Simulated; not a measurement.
# Cd4W2, PBEsol: a self-consistent calculation at fixed positions

Program: an electronic-structure code (development build), plane waves with its own PAW datasets. The cell is a known structure type with other elements put in, at an estimated volume. It was generated, and needn't be a real material.

## Input

Lengths are in Å, energies in eV and positions fractional. Keys for the starting density, mixing and convergence are left out.

```yaml
crystal:
  lattice:
    - [3.40056134, 0.0, 0.0]
    - [1.70028067, -5.99543822, 0.0]
    - [0.0, 0.0, -5.34350956]
  atoms:
    - { symbol: Cd, position: [0.4299, 0.1402, 0.8833] }
    - { symbol: Cd, position: [0.5701, 0.8598, 0.3833] }
    - { symbol: Cd, position: [0.298, 0.404, 0.1997] }
    - { symbol: Cd, position: [0.702, 0.596, 0.6997] }
    - { symbol: W, position: [0.09314, 0.81372, 0.0] }
    - { symbol: W, position: [0.90686, 0.18628, 0.5] }
kpoints:
  mp_grid: { grid: [6, 3, 4], shift: [0.0, 0.0, 0.5] }
magnetization:
  spin_polarized: false
scf:
  occupations: { method: fermi_dirac }
  lower_state_search: "off"
hamiltonian:
  pseudopotentials: { kind: paw }
  xc: pbesol
basis:
  ecutwfc: 420
```

## Result

- Free energy: -53239.3903 eV per cell, -8873.2317 eV per atom (its zero depends on the PAW datasets)
- Energy extrapolated to zero smearing: -53239.2757 eV per cell
- Valence electrons: 108
- k-points at the start of the run: 20
- Spin: not polarised

Electrons near each atom are the smooth valence density's integral over a sphere (radii in Å: Cd 1.40, W 1.40). The spheres may overlap, only waves up to 11 Å⁻¹ are summed, and the values aren't ionic charges.

| Atom | Electrons |
|---|---|
| Cd 1 | 19.31 |
| Cd 2 | 19.31 |
| Cd 3 | 19.19 |
| Cd 4 | 19.19 |
| W 5 | 12.45 |
| W 6 | 12.45 |

Long-wave Fourier components of the smooth valence density, as its integral over the cell times exp(-iG·r), in electrons:

| h k l | d, Å | Re | Im |
|---|---|---|---|
| 0 1 0 | 5.995 | 2.50 | 0.00 |
| 0 1 1 | 3.989 | -0.69 | -5.96 |
| 0 1 -1 | 3.989 | 0.69 | -5.96 |
| 1 0 0 | 3.272 | -20.7 | 0.00 |
| 1 1 0 | 3.272 | -20.7 | 0.00 |
| 0 2 0 | 2.998 | -5.71 | 0.00 |
| 1 0 1 | 2.790 | -15.9 | -23.0 |
| 1 0 -1 | 2.790 | 15.9 | -23.0 |
| 1 1 1 | 2.790 | 15.9 | 23.0 |
| 1 1 -1 | 2.790 | -15.9 | 23.0 |
| 0 0 2 | 2.672 | -4.60 | 9.90 |
| 0 2 1 | 2.614 | 37.4 | -1.84 |
| 0 2 -1 | 2.614 | -37.4 | -1.84 |
| 1 2 0 | 2.590 | 10.8 | 0.00 |

This state isn't known to be the ground state.
